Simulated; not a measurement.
# CdNi3PRh2Hg4, a composed functional: a self-consistent calculation at fixed positions

Program: an electronic-structure code (development build), plane waves with its own PAW datasets. The cell is a stack of two films. It was generated, and needn't be a real material.

## Input

Lengths are in Å, energies in eV and positions fractional. Keys for the starting density, mixing and convergence are left out.

```yaml
crystal:
  lattice:
    - [5.538198, 0.01823, -0.151965]
    - [0.014033, 4.280765, 0.082727]
    - [-0.239073, 0.169072, 8.670023]
  atoms:
    - { symbol: Cd, position: [0.436787, 0.831638, 0.23692] }
    - { symbol: Ni, position: [0.178838, 0.335559, 0.076221] }
    - { symbol: Ni, position: [0.680089, 0.339403, 0.077643] }
    - { symbol: Ni, position: [0.928329, 0.828375, 0.229963] }
    - { symbol: P, position: [0.928868, 0.333825, 0.233613] }
    - { symbol: Rh, position: [0.959859, 0.055481, 0.594713] }
    - { symbol: Rh, position: [0.655848, 0.063589, 0.895932] }
    - { symbol: Hg, position: [0.108731, 0.554543, 0.446557] }
    - { symbol: Hg, position: [0.79863, 0.555521, 0.742393] }
    - { symbol: Hg, position: [0.458463, 0.056914, 0.597675] }
    - { symbol: Hg, position: [0.14882, 0.06152, 0.898712] }
kpoints:
  mp_grid: { grid: [3, 4, 2], shift: [0.0, 0.0, 0.5] }
magnetization:
  spin_polarized: false
scf:
  occupations: { method: fermi_dirac }
  lower_state_search: "off"
hamiltonian:
  pseudopotentials: { kind: paw }
  xc: { exchange: r2scan, correlation: pbesol }
basis:
  ecutwfc: 500
```

## Result

- Free energy: -94795.7354 eV per cell, -8617.7941 eV per atom (its zero depends on the PAW datasets)
- Energy extrapolated to zero smearing: -94795.6284 eV per cell
- Valence electrons: 193
- k-points at the start of the run: 12
- Spin: not polarised

Electrons near each atom are the smooth valence density's integral over a sphere (radii in Å: Cd 1.40, Ni 1.38, P 1.39, Rh 1.40, Hg 1.40). The spheres may overlap, only waves up to 11 Å⁻¹ are summed, and the values aren't ionic charges.

| Atom | Electrons |
|---|---|
| Cd 1 | 18.65 |
| Ni 2 | 18.69 |
| Ni 3 | 18.58 |
| Ni 4 | 18.06 |
| P 5 | 6.21 |
| Rh 6 | 16.30 |
| Rh 7 | 16.58 |
| Hg 8 | 18.92 |
| Hg 9 | 18.76 |
| Hg 10 | 18.62 |
| Hg 11 | 19.11 |

Long-wave Fourier components of the smooth valence density, as its integral over the cell times exp(-iG·r), in electrons:

| h k l | d, Å | Re | Im |
|---|---|---|---|
| 0 0 1 | 8.655 | 15.5 | -3.28 |
| 1 0 0 | 5.532 | 20.3 | 5.25 |
| 1 0 -1 | 4.782 | 7.75 | 10.3 |
| 1 0 1 | 4.549 | -23.3 | 6.93 |
| 0 0 2 | 4.328 | -1.37 | -23.9 |
| 0 1 0 | 4.278 | 22.3 | -12.0 |
| 0 1 1 | 3.896 | 21.1 | -11.1 |
| 0 1 -1 | 3.777 | -20.3 | -40.1 |
| 1 0 -2 | 3.504 | -4.72 | -30.8 |
| 1 1 0 | 3.398 | -17.5 | -3.45 |
| 1 -1 0 | 3.371 | -13.2 | -9.56 |
| 1 0 2 | 3.321 | 11.4 | -14.1 |
| 1 -1 -1 | 3.212 | -2.28 | -9.49 |
| 1 1 -1 | 3.166 | -3.77 | -6.45 |

This state isn't known to be the ground state.
